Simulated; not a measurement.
# O6Ti2Tl2, PBE +U: a self-consistent calculation at fixed positions

Program: an electronic-structure code (development build), plane waves with its own PAW datasets. The cell is a known structure type with other elements put in, at an estimated volume. It was generated, and needn't be a real material.

## Input

Lengths are in Å, energies in eV and positions fractional. Keys for the starting density, mixing and convergence are left out.

```yaml
crystal:
  lattice:
    - [2.76272639, 4.78518078, 0.0]
    - [-2.76272639, 4.78518078, 0.0]
    - [-2.76272639, 1.59505656, 4.65891337]
  atoms:
    - { symbol: O, position: [0.665, 0.085, 0.75] }
    - { symbol: O, position: [0.25, 0.915, 0.75] }
    - { symbol: O, position: [0.835, 0.5, 0.75] }
    - { symbol: O, position: [0.75, 0.085, 0.25] }
    - { symbol: O, position: [0.335, 0.915, 0.25] }
    - { symbol: O, position: [0.165, 0.5, 0.25] }
    - { symbol: Ti, position: [0.0, 0.0, 0.0] }
    - { symbol: Ti, position: [0.5, 0.0, 0.5] }
    - { symbol: Tl, position: [0.25, 0.5, 0.75] }
    - { symbol: Tl, position: [0.75, 0.5, 0.25] }
kpoints:
  mp_grid: { grid: [4, 5, 4], shift: [0.0, 0.0, 0.0] }
magnetization:
  spin_polarized: true
scf:
  occupations: { method: fermi_dirac }
hamiltonian:
  pseudopotentials: { kind: paw }
  xc: pbe
  hubbard:
    projectors: all-electron-ortho-atomic
    sites:
      - { species: Ti, l: d, u_eff: 3.34 }
      - { species: O, l: p, u_eff: 0.0 }
    v: [{ species: [Ti, O], l: [d, p], v: 1.16, r_cut: 2.436 }]
basis:
  ecutwfc: 420
```

## Result

- Free energy: -31293.6922 eV per cell, -3129.3692 eV per atom (its zero depends on the PAW datasets)
- Energy extrapolated to zero smearing: -31293.6224 eV per cell
- Valence electrons: 86
- k-points at the start of the run: 42
- Spin: collinear, with every site's spin moment under 0.01 μB

Electrons near each atom are the smooth valence density's integral over a sphere (radii in Å: O 0.95, Ti 1.40, Tl 1.40). The spheres may overlap, only waves up to 11 Å⁻¹ are summed, and the values aren't ionic charges.

| Atom | Electrons |
|---|---|
| O 1 | 5.66 |
| O 2 | 5.65 |
| O 3 | 5.66 |
| O 4 | 5.65 |
| O 5 | 5.66 |
| O 6 | 5.66 |
| Ti 7 | 11.39 |
| Ti 8 | 11.39 |
| Tl 9 | 11.24 |
| Tl 10 | 11.24 |

Long-wave Fourier components of the smooth valence density, as its integral over the cell times exp(-iG·r), in electrons:

| h k l | d, Å | Re | Im |
|---|---|---|---|
| 0 1 0 | 3.948 | 6.93 | 0.00 |
| 1 0 -1 | 3.948 | 6.93 | 0.00 |
| 1 1 1 | 3.948 | 6.93 | 0.00 |
| 1 1 -1 | 2.822 | 20.2 | 0.00 |
| 0 1 2 | 2.822 | 20.2 | 0.00 |
| 1 0 1 | 2.822 | 20.2 | 0.00 |
| 1 2 1 | 2.763 | 15.4 | 0.00 |
| 1 -1 -1 | 2.763 | 15.4 | 0.00 |
| 2 1 0 | 2.763 | 15.4 | 0.00 |
| 1 2 0 | 2.376 | 14.0 | 0.00 |
| 1 2 2 | 2.376 | -14.0 | 0.00 |
| 1 -1 0 | 2.376 | -14.0 | 0.00 |
| 1 -1 -2 | 2.376 | 14.0 | 0.00 |
| 2 1 1 | 2.376 | 14.0 | 0.00 |

This state isn't known to be the ground state.
